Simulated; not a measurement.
# YbP, PBEsol: a self-consistent calculation at fixed positions

Program: an electronic-structure code (development build), plane waves with its own PAW datasets. The cell matches entry 1539819 of the Crystallography Open Database, at 0.993 times its volume per atom.

## Input

Lengths are in Å, energies in eV and positions fractional. Keys for the starting density, mixing and convergence are left out.

```yaml
crystal:
  lattice:
    - [0.0, 2.76966, 2.76966]
    - [2.76966, 0.0, 2.76966]
    - [2.76966, 2.76966, 0.0]
  atoms:
    - { symbol: Yb, position: [0.5, 0.5, 0.5] }
    - { symbol: P, position: [0.0, 0.0, 0.0] }
kpoints:
  mp_grid: { grid: [6, 6, 6], shift: [0.0, 0.0, 0.0] }
magnetization:
  spin_polarized: false
scf:
  occupations: { method: fermi_dirac }
  lower_state_search: "off"
hamiltonian:
  pseudopotentials: { kind: paw }
  xc: pbesol
basis:
  ecutwfc: 420
```

## Result

- Free energy: -14419.1120 eV per cell, -7209.5560 eV per atom (its zero depends on the PAW datasets)
- Energy extrapolated to zero smearing: -14419.0451 eV per cell
- Valence electrons: 29
- k-points at the start of the run: 16
- Spin: not polarised

Electrons near each atom are the smooth valence density's integral over a sphere (radii in Å: Yb 1.40, P 1.39). The spheres may overlap, only waves up to 11 Å⁻¹ are summed, and the values aren't ionic charges.

| Atom | Electrons |
|---|---|
| Yb 1 | 22.10 |
| P 2 | 4.59 |

Long-wave Fourier components of the smooth valence density, as its integral over the cell times exp(-iG·r), in electrons:

| h k l | d, Å | Re | Im |
|---|---|---|---|
| 0 0 1 | 3.198 | -14.9 | 0.00 |
| 0 1 0 | 3.198 | -14.9 | 0.00 |
| 1 0 0 | 3.198 | -14.9 | 0.00 |
| 1 1 1 | 3.198 | -14.9 | 0.00 |
| 0 1 1 | 2.770 | 17.1 | 0.00 |
| 1 0 1 | 2.770 | 17.1 | 0.00 |
| 1 1 0 | 2.770 | 17.1 | 0.00 |
| 0 1 -1 | 1.958 | 11.8 | 0.00 |
| 1 0 -1 | 1.958 | 11.8 | 0.00 |
| 1 1 2 | 1.958 | 11.8 | 0.00 |
| 1 2 1 | 1.958 | 11.8 | 0.00 |
| 1 -1 0 | 1.958 | 11.8 | 0.00 |
| 2 1 1 | 1.958 | 11.8 | 0.00 |
| 0 1 2 | 1.670 | -9.55 | 0.00 |

This state isn't known to be the ground state.
